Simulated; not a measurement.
# Bi2Sb2O8, PBE: a self-consistent calculation at fixed positions

Program: an electronic-structure code (development build), plane waves with its own PAW datasets. The cell is disordered. It was generated, and needn't be a real material.

## Input

Lengths are in Å, energies in eV and positions fractional. Keys for the starting density, mixing and convergence are left out.

```yaml
crystal:
  lattice:
    - [4.956086, -0.825677, 0.768179]
    - [1.22741, 6.536045, -1.309448]
    - [-0.52248, 0.08767, 5.197992]
  atoms:
    - { symbol: Bi, position: [0.650461, 0.869516, 0.818753] }
    - { symbol: Bi, position: [0.460358, 0.395409, 0.889485] }
    - { symbol: Sb, position: [0.843475, 0.661753, 0.258482] }
    - { symbol: Sb, position: [0.158362, 0.299272, 0.381389] }
    - { symbol: O, position: [0.663548, 0.345555, 0.416903] }
    - { symbol: O, position: [0.241187, 0.8188, 0.538346] }
    - { symbol: O, position: [0.103118, 0.084494, 0.72316] }
    - { symbol: O, position: [0.857353, 0.209883, 0.014741] }
    - { symbol: O, position: [0.963266, 0.431841, 0.831705] }
    - { symbol: O, position: [0.5811, 0.03792, 0.306059] }
    - { symbol: O, position: [0.315012, 0.746228, 0.141456] }
    - { symbol: O, position: [0.129708, 0.977352, 0.049001] }
kpoints:
  mp_grid: { grid: [4, 3, 4], shift: [0.5, 0.5, 0.5] }
magnetization:
  spin_polarized: false
scf:
  occupations: { method: fermi_dirac }
  lower_state_search: "off"
hamiltonian:
  pseudopotentials: { kind: paw }
  xc: pbe
basis:
  ecutwfc: 420
```

## Result

- Free energy: -42276.4824 eV per cell, -3523.0402 eV per atom (its zero depends on the PAW datasets)
- Energy extrapolated to zero smearing: -42276.3516 eV per cell
- Valence electrons: 108
- k-points at the start of the run: 24
- Spin: not polarised

Electrons near each atom are the smooth valence density's integral over a sphere (radii in Å: Bi 1.40, Sb 1.40, O 0.95). The spheres may overlap, only waves up to 11 Å⁻¹ are summed, and the values aren't ionic charges.

| Atom | Electrons |
|---|---|
| Bi 1 | 12.50 |
| Bi 2 | 12.61 |
| Sb 3 | 12.78 |
| Sb 4 | 12.74 |
| O 5 | 5.39 |
| O 6 | 5.30 |
| O 7 | 5.30 |
| O 8 | 5.36 |
| O 9 | 5.43 |
| O 10 | 5.31 |
| O 11 | 5.36 |
| O 12 | 5.31 |

Long-wave Fourier components of the smooth valence density, as the integral over the cell of the density times exp(-iG·r), in electrons:

| h k l | d, Å | Re | Im |
|---|---|---|---|
| 0 1 0 | 6.649 | -0.94 | -4.86 |
| 0 0 1 | 5.119 | 8.03 | -5.10 |
| 1 0 0 | 5.076 | 2.52 | 1.59 |
| 0 1 -1 | 4.500 | -2.17 | -1.71 |
| 1 1 0 | 4.036 | -7.61 | -6.80 |
| 1 -1 0 | 4.034 | 6.14 | 1.17 |
| 0 1 1 | 3.722 | 4.11 | 7.75 |
| 1 0 1 | 3.697 | -3.13 | -0.48 |
| 1 0 -1 | 3.519 | -3.88 | 12.0 |
| 1 -1 1 | 3.442 | -5.66 | 9.34 |
| 0 2 0 | 3.325 | -9.68 | 18.0 |
| 1 1 -1 | 3.298 | 7.99 | -5.02 |
| 0 2 -1 | 3.074 | 24.6 | -12.2 |
| 1 1 1 | 3.055 | 9.32 | 8.12 |

This state isn't known to be the ground state.
